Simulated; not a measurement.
# Mn2DySi2, PBE: a self-consistent calculation at fixed positions

Program: an electronic-structure code (development build), plane waves with its own PAW datasets. The cell matches entry 1541355 of the Crystallography Open Database, at 1.019 times its volume per atom.

## Input

Lengths are in Å, energies in eV and positions fractional. Keys for the starting density, mixing and convergence are left out.

```yaml
crystal:
  lattice:
    - [0.0, 3.940117, 0.0]
    - [3.940117, 0.0, 0.0]
    - [1.970058, 1.970058, -5.252147]
  atoms:
    - { symbol: Mn, position: [0.75, 0.25, 0.5] }
    - { symbol: Mn, position: [0.25, 0.75, 0.5] }
    - { symbol: Dy, position: [0.0, 0.0, 0.0] }
    - { symbol: Si, position: [0.375, 0.375, 0.25] }
    - { symbol: Si, position: [0.625, 0.625, 0.75] }
kpoints:
  mp_grid: { grid: [5, 5, 4], shift: [0.0, 0.0, 0.5] }
magnetization:
  spin_polarized: false
scf:
  occupations: { method: fermi_dirac }
  lower_state_search: "off"
hamiltonian:
  pseudopotentials: { kind: paw }
  xc: pbe
basis:
  ecutwfc: 420
```

## Result

- Free energy: -19673.3982 eV per cell, -3934.6796 eV per atom (its zero depends on the PAW datasets)
- Energy extrapolated to zero smearing: -19672.9191 eV per cell
- Valence electrons: 58
- k-points at the start of the run: 30
- Spin: not polarised

Electrons near each atom are the smooth valence density's integral over a sphere (radii in Å: Mn 1.40, Dy 1.40, Si 1.40). The spheres may overlap, only waves up to 11 Å⁻¹ are summed, and the values aren't ionic charges.

| Atom | Electrons |
|---|---|
| Mn 1 | 14.80 |
| Mn 2 | 14.80 |
| Dy 3 | 17.88 |
| Si 4 | 3.73 |
| Si 5 | 3.73 |

Long-wave Fourier components of the smooth valence density, as its integral over the cell times exp(-iG·r), in electrons:

| h k l | d, Å | Re | Im |
|---|---|---|---|
| 0 0 1 | 5.252 | -9.66 | 0.00 |
| 0 1 0 | 3.689 | 12.0 | 0.00 |
| 0 1 1 | 3.689 | 12.0 | 0.00 |
| 1 0 0 | 3.689 | 12.0 | 0.00 |
| 1 0 1 | 3.689 | 12.0 | 0.00 |
| 1 1 1 | 2.786 | -6.14 | 0.00 |
| 1 -1 0 | 2.786 | -6.14 | 0.00 |
| 0 0 2 | 2.626 | 28.9 | 0.00 |
| 0 1 2 | 2.617 | 12.4 | 0.00 |
| 0 1 -1 | 2.617 | 12.4 | 0.00 |
| 1 0 2 | 2.617 | 12.4 | 0.00 |
| 1 0 -1 | 2.617 | 12.4 | 0.00 |
| 1 1 0 | 2.461 | 28.8 | 0.00 |
| 1 1 2 | 2.461 | 28.8 | 0.00 |

This state isn't known to be the ground state.
